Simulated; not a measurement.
# Ru3LaB2, r2SCAN: a self-consistent calculation at fixed positions

Program: an electronic-structure code (development build), plane waves with its own PAW datasets. The cell is disordered. It was generated, and needn't be a real material.

## Input

Lengths are in Å, energies in eV and positions fractional. Keys for the starting density, mixing and convergence are left out.

```yaml
crystal:
  lattice:
    - [4.353899, 0.085321, 0.093795]
    - [-0.201816, 4.9712, -0.502592]
    - [-0.158566, 0.400989, 4.309028]
  atoms:
    - { symbol: Ru, position: [0.405465, 0.399855, 0.407079] }
    - { symbol: Ru, position: [0.464356, 0.958434, 0.735162] }
    - { symbol: Ru, position: [0.84956, 0.100526, 0.262145] }
    - { symbol: La, position: [0.975872, 0.605132, 0.944213] }
    - { symbol: B, position: [0.421674, 0.819268, 0.256803] }
    - { symbol: B, position: [0.470806, 0.362798, 0.907933] }
kpoints:
  mp_grid: { grid: [4, 4, 4], shift: [0.5, 0.5, 0.5] }
magnetization:
  spin_polarized: false
scf:
  occupations: { method: fermi_dirac }
  lower_state_search: "off"
hamiltonian:
  pseudopotentials: { kind: paw }
  xc: r2scan
basis:
  ecutwfc: 500
```

## Result

- Free energy: -24247.2560 eV per cell, -4041.2093 eV per atom (its zero depends on the PAW datasets)
- Energy extrapolated to zero smearing: -24247.1638 eV per cell
- Valence electrons: 65
- k-points at the start of the run: 32
- Spin: not polarised

Electrons near each atom are the smooth valence density's integral over a sphere (radii in Å: Ru 1.40, La 1.40, B 1.15). The spheres may overlap, only waves up to 11 Å⁻¹ are summed, and the values aren't ionic charges.

| Atom | Electrons |
|---|---|
| Ru 1 | 15.39 |
| Ru 2 | 15.26 |
| Ru 3 | 15.07 |
| La 4 | 8.51 |
| B 5 | 2.78 |
| B 6 | 2.90 |

Long-wave Fourier components of the smooth valence density, as the integral over the cell of the density times exp(-iG·r), in electrons:

| h k l | d, Å | Re | Im |
|---|---|---|---|
| 0 1 0 | 4.999 | 6.37 | -7.27 |
| 1 0 0 | 4.354 | -12.6 | 0.00 |
| 0 0 1 | 4.330 | -4.63 | -5.53 |
| 1 -1 0 | 3.322 | -3.34 | 7.15 |
| 0 1 -1 | 3.284 | 12.2 | 3.08 |
| 0 1 1 | 3.262 | -9.89 | 10.9 |
| 1 1 0 | 3.246 | 1.14 | 10.2 |
| 1 0 -1 | 3.091 | 3.71 | 13.6 |
| 1 0 1 | 3.050 | 16.4 | -4.32 |
| 1 -1 -1 | 2.643 | -17.4 | 9.31 |
| 1 -1 1 | 2.628 | 2.24 | -15.5 |
| 1 1 -1 | 2.616 | -13.2 | 13.5 |
| 1 1 1 | 2.580 | 4.42 | -21.5 |
| 0 2 0 | 2.500 | 11.7 | 2.99 |

This state isn't known to be the ground state.
